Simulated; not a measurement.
# Pt5Sr, r2SCAN0: a self-consistent calculation at fixed positions

Program: an electronic-structure code (development build), plane waves with its own PAW datasets. The cell is strained, with displaced atoms. It was generated, and needn't be a real material.

## Input

Lengths are in Å, energies in eV and positions fractional. Keys for the starting density, mixing and convergence are left out.

```yaml
crystal:
  lattice:
    - [5.253999, -0.0078, -0.019269]
    - [-2.633755, 4.546602, 0.004876]
    - [-0.015581, -0.004443, 4.265884]
  atoms:
    - { symbol: Pt, position: [0.553146, 0.038926, 0.533614] }
    - { symbol: Pt, position: [0.476664, 0.469578, 0.494796] }
    - { symbol: Pt, position: [0.986592, 0.509275, 0.505363] }
    - { symbol: Pt, position: [0.38946, 0.654279, 0.019299] }
    - { symbol: Pt, position: [0.657273, 0.314627, 0.007868] }
    - { symbol: Sr, position: [0.980726, 0.00402, 0.973243] }
kpoints:
  mp_grid: { grid: [2, 2, 3], shift: [0, 0, 0] }
magnetization:
  spin_polarized: false
scf:
  occupations: { method: fermi_dirac }
hamiltonian:
  pseudopotentials: { kind: paw }
  xc: r2scan0
basis:
  ecutwfc: 500
```

## Result

The hybrid ran on the mesh above. Its free energy and density were then corrected to a 4×4×4 mesh, by adding the change that an r2SCAN run showed between the two meshes.

- Free energy: -66222.2573 eV per cell, -11037.0429 eV per atom (its zero depends on the PAW datasets)
- Valence electrons: 100
- k-points at the start of the run: 8
- Spin: not polarised

Electrons near each atom are the smooth valence density's integral over a sphere (radii in Å: Pt 1.40, Sr 1.40). The spheres may overlap, only waves up to 11 Å⁻¹ are summed, and the values aren't ionic charges.

| Atom | Electrons |
|---|---|
| Pt 1 | 17.54 |
| Pt 2 | 17.52 |
| Pt 3 | 17.34 |
| Pt 4 | 17.35 |
| Pt 5 | 17.50 |
| Sr 6 | 8.21 |

Long-wave Fourier components of the smooth valence density, as its integral over the cell times exp(-iG·r), in electrons:

| h k l | d, Å | Re | Im |
|---|---|---|---|
| 1 -1 0 | 4.554 | -16.6 | 1.92 |
| 0 1 0 | 4.543 | -21.4 | -6.84 |
| 1 0 0 | 4.542 | -25.5 | 7.40 |
| 0 0 1 | 4.266 | -7.12 | 1.66 |
| 1 -1 -1 | 3.122 | 7.74 | 5.43 |
| 1 0 -1 | 3.121 | 1.59 | -0.78 |
| 0 1 -1 | 3.113 | 4.45 | -1.15 |
| 0 1 1 | 3.106 | 6.67 | 7.00 |
| 1 -1 1 | 3.105 | 8.89 | 1.70 |
| 1 0 1 | 3.098 | -1.16 | 0.58 |
| 1 -2 0 | 2.627 | 11.9 | -3.04 |
| 2 -1 0 | 2.627 | 9.66 | -12.7 |
| 1 1 0 | 2.620 | 13.5 | 7.48 |
| 2 -2 0 | 2.277 | 15.1 | 6.77 |

This state isn't known to be the ground state.
